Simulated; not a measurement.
# Mg4Cs4Sn4, PBE: a self-consistent calculation at fixed positions

Program: an electronic-structure code (development build), plane waves with its own PAW datasets. The cell is a known structure type with other elements put in, at an estimated volume. It was generated, and needn't be a real material.

## Input

Lengths are in Å, energies in eV and positions fractional. Keys for the starting density, mixing and convergence are left out.

```yaml
crystal:
  lattice:
    - [8.152771, 0.0, 0.0]
    - [0.0, 5.127275, 0.0]
    - [0.0, 0.0, 8.742653]
  atoms:
    - { symbol: Mg, position: [0.00194, 0.25, 0.68763] }
    - { symbol: Mg, position: [0.49806, 0.75, 0.18763] }
    - { symbol: Mg, position: [0.50194, 0.25, 0.81237] }
    - { symbol: Mg, position: [0.99806, 0.75, 0.31237] }
    - { symbol: Cs, position: [0.34605, 0.25, 0.44589] }
    - { symbol: Cs, position: [0.15395, 0.75, 0.94589] }
    - { symbol: Cs, position: [0.84605, 0.25, 0.05411] }
    - { symbol: Cs, position: [0.65395, 0.75, 0.55411] }
    - { symbol: Sn, position: [0.21043, 0.25, 0.11862] }
    - { symbol: Sn, position: [0.28957, 0.75, 0.61862] }
    - { symbol: Sn, position: [0.71043, 0.25, 0.38138] }
    - { symbol: Sn, position: [0.78957, 0.75, 0.88138] }
kpoints:
  mp_grid: { grid: [3, 4, 2], shift: [0.0, 0.5, 0.0] }
magnetization:
  spin_polarized: false
scf:
  occupations: { method: fermi_dirac }
  lower_state_search: "off"
hamiltonian:
  pseudopotentials: { kind: paw }
  xc: pbe
basis:
  ecutwfc: 420
```

## Result

- Free energy: -54464.2740 eV per cell, -4538.6895 eV per atom (its zero depends on the PAW datasets)
- Energy extrapolated to zero smearing: -54464.1144 eV per cell
- Valence electrons: 132
- k-points at the start of the run: 8
- Spin: not polarised

Electrons near each atom are the smooth valence density's integral over a sphere (radii in Å: Mg 1.40, Cs 1.40, Sn 1.40). The spheres may overlap, only waves up to 11 Å⁻¹ are summed, and the values aren't ionic charges.

| Atom | Electrons |
|---|---|
| Mg 1 | 8.71 |
| Mg 2 | 8.71 |
| Mg 3 | 8.71 |
| Mg 4 | 8.71 |
| Cs 5 | 6.85 |
| Cs 6 | 6.85 |
| Cs 7 | 6.85 |
| Cs 8 | 6.85 |
| Sn 9 | 12.29 |
| Sn 10 | 12.29 |
| Sn 11 | 12.29 |
| Sn 12 | 12.29 |

Long-wave Fourier components of the smooth valence density, as its integral over the cell times exp(-iG·r), in electrons:

| h k l | d, Å | Re | Im |
|---|---|---|---|
| 1 0 1 | 5.963 | 9.15 | 0.00 |
| 1 0 -1 | 5.963 | 9.15 | 0.00 |
| 0 1 1 | 4.423 | -5.52 | 0.00 |
| 0 1 -1 | 4.423 | 5.52 | 0.00 |
| 0 0 2 | 4.371 | -3.92 | 0.00 |
| 2 0 0 | 4.076 | -10.8 | 0.00 |
| 1 1 1 | 3.888 | -14.1 | 0.00 |
| 1 1 -1 | 3.888 | -14.1 | 0.00 |
| 1 -1 1 | 3.888 | 14.1 | 0.00 |
| 1 -1 -1 | 3.888 | 14.1 | 0.00 |
| 1 0 2 | 3.853 | -29.1 | 0.00 |
| 1 0 -2 | 3.853 | 29.1 | 0.00 |
| 2 0 1 | 3.695 | -6.50 | 0.00 |
| 2 0 -1 | 3.695 | 6.50 | 0.00 |

This state isn't known to be the ground state.
